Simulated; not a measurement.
# Nb3H6, r2SCAN: a self-consistent calculation at fixed positions

Program: an electronic-structure code (development build), plane waves with its own PAW datasets. The cell is a slab in vacuum. It was generated, and needn't be a real material.

## Input

Lengths are in Å, energies in eV and positions fractional. Keys for the starting density, mixing and convergence are left out.

```yaml
crystal:
  lattice:
    - [3.261127, 0.0, 0.0]
    - [0.00232, -4.731326, 0.0]
    - [0.0, 0.0, 17.371071]
  atoms:
    - { symbol: Nb, position: [0.250893, 0.259118, 0.047155] }
    - { symbol: Nb, position: [0.770122, 0.7945, 0.137633] }
    - { symbol: Nb, position: [0.290724, 0.309301, 0.2396] }
    - { symbol: H, position: [0.810438, 0.505568, 0.052213] }
    - { symbol: H, position: [0.290499, 0.97618, 0.149184] }
    - { symbol: H, position: [0.807241, 0.568598, 0.23327] }
    - { symbol: H, position: [0.70055, 0.984758, 0.05486] }
    - { symbol: H, position: [0.262239, 0.548443, 0.141887] }
    - { symbol: H, position: [0.72767, 0.084075, 0.23592] }
kpoints:
  mp_grid: { grid: [6, 4, 1], shift: [0.0, 0.0, 0.0] }
magnetization:
  spin_polarized: false
scf:
  occupations: { method: fermi_dirac }
  lower_state_search: "off"
hamiltonian:
  pseudopotentials: { kind: paw }
  xc: r2scan
basis:
  ecutwfc: 500
```

## Result

- Free energy: -13783.3858 eV per cell, -1531.4873 eV per atom (its zero depends on the PAW datasets)
- Energy extrapolated to zero smearing: -13783.3071 eV per cell
- Valence electrons: 45
- k-points at the start of the run: 14
- Spin: not polarised

Electrons near each atom are the smooth valence density's integral over a sphere (radii in Å: Nb 1.40, H 0.66). The spheres may overlap, only waves up to 11 Å⁻¹ are summed, and the values aren't ionic charges.

| Atom | Electrons |
|---|---|
| Nb 1 | 11.13 |
| Nb 2 | 11.46 |
| Nb 3 | 11.16 |
| H 4 | 0.72 |
| H 5 | 0.75 |
| H 6 | 0.70 |
| H 7 | 0.76 |
| H 8 | 0.71 |
| H 9 | 0.73 |

Long-wave Fourier components of the smooth valence density, as its integral over the cell times exp(-iG·r), in electrons:

| h k l | d, Å | Re | Im |
|---|---|---|---|
| 0 0 1 | 17.371 | 24.5 | -30.2 |
| 0 0 2 | 8.685 | -4.69 | -23.4 |
| 0 0 3 | 5.790 | -5.82 | -3.94 |
| 0 1 0 | 4.731 | -1.39 | -8.88 |
| 0 1 1 | 4.565 | -3.44 | -1.78 |
| 0 1 -1 | 4.565 | 5.34 | -4.96 |
| 0 0 4 | 4.343 | 4.04 | -3.47 |
| 0 1 2 | 4.155 | 5.11 | -2.12 |
| 0 1 -2 | 4.155 | -0.34 | 1.34 |
| 0 1 3 | 3.664 | 3.78 | -14.2 |
| 0 1 -3 | 3.664 | -7.11 | -6.71 |
| 0 0 5 | 3.474 | 0.57 | -9.52 |
| 1 0 0 | 3.261 | -0.96 | -5.26 |
| 1 0 1 | 3.205 | -2.35 | -0.87 |

This state isn't known to be the ground state.
